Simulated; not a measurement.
# Ni3B6Yb2, a composed functional: a self-consistent calculation at fixed positions

Program: an electronic-structure code (development build), plane waves with its own PAW datasets. The cell is a slab in vacuum. It was generated, and needn't be a real material.

## Input

Lengths are in Å, energies in eV and positions fractional. Keys for the starting density, mixing and convergence are left out.

```yaml
crystal:
  lattice:
    - [3.346224, 0.0, 0.0]
    - [0.239607, 5.725457, 0.0]
    - [0.0, 0.0, 21.69003112]
  atoms:
    - { symbol: Ni, position: [0.057111, 0.137248, 0.56312392] }
    - { symbol: Ni, position: [0.029741, 0.744281, 0.43385405] }
    - { symbol: B, position: [0.552208, 0.300049, 0.52236097] }
    - { symbol: B, position: [0.540894, 0.54194, 0.47713771] }
    - { symbol: B, position: [0.565611, 0.940852, 0.6081149] }
    - { symbol: B, position: [0.519951, 0.898823, 0.3918851] }
    - { symbol: B, position: [0.590535, 0.259692, 0.60524773] }
    - { symbol: B, position: [0.495372, 0.602608, 0.40105364] }
    - { symbol: Yb, position: [0.038522, 0.235693, 0.42413022] }
    - { symbol: Yb, position: [0.063951, 0.635395, 0.57706561] }
    - { symbol: Ni, position: [0.544455, 0.935016, 0.49980291] }
kpoints:
  mp_grid: { grid: [5, 3, 1], shift: [0.5, 0.5, 0.0] }
magnetization:
  spin_polarized: true
scf:
  occupations: { method: fermi_dirac }
hamiltonian:
  pseudopotentials: { kind: paw }
  xc:
    exchange: { pbe: { weight: 1.0, kappa: 0.607, mu: 0.2265 } }
    correlation: { pbesol: 1.0 }
efield:
  axis: 3
  dipole_correction: true
  amplitude: 0.256
basis:
  ecutwfc: 420
```

## Result

- Free energy: -46088.0783 eV per cell, -4189.8253 eV per atom (its zero depends on the PAW datasets)
- Energy extrapolated to zero smearing: -46087.8927 eV per cell
- Valence electrons: 120
- k-points at the start of the run: 8
- Spin: collinear, with every site's spin moment under 0.01 μB

Electrons near each atom are the smooth valence density's integral over a sphere (radii in Å: Ni 1.38, B 1.15, Yb 1.40). The spheres may overlap, only waves up to 11 Å⁻¹ are summed, and the values aren't ionic charges.

| Atom | Electrons |
|---|---|
| Ni 1 | 18.36 |
| Ni 2 | 18.41 |
| B 3 | 3.17 |
| B 4 | 3.17 |
| B 5 | 2.68 |
| B 6 | 2.81 |
| B 7 | 2.94 |
| B 8 | 3.25 |
| Yb 9 | 22.15 |
| Yb 10 | 22.15 |
| Ni 11 | 17.96 |

Long-wave Fourier components of the smooth valence density, as its integral over the cell times exp(-iG·r), in electrons:

| h k l | d, Å | Re | Im |
|---|---|---|---|
| 0 0 1 | 21.690 | -108 | -0.13 |
| 0 0 2 | 10.845 | 76.4 | 0.31 |
| 0 0 3 | 7.230 | -35.2 | -0.49 |
| 0 1 0 | 5.726 | 12.4 | 5.08 |
| 0 1 1 | 5.536 | -14.7 | -6.36 |
| 0 1 -1 | 5.536 | -10.0 | -3.38 |
| 0 0 4 | 5.423 | -3.91 | 0.56 |
| 0 1 2 | 5.063 | 16.4 | 6.82 |
| 0 1 -2 | 5.063 | 8.75 | 1.95 |
| 0 1 3 | 4.489 | -16.8 | -6.35 |
| 0 1 -3 | 4.489 | -9.43 | -1.52 |
| 0 0 5 | 4.338 | 32.0 | -0.39 |
| 0 1 4 | 3.937 | 15.3 | 5.06 |
| 0 1 -4 | 3.937 | 12.4 | 2.56 |

This state isn't known to be the ground state.
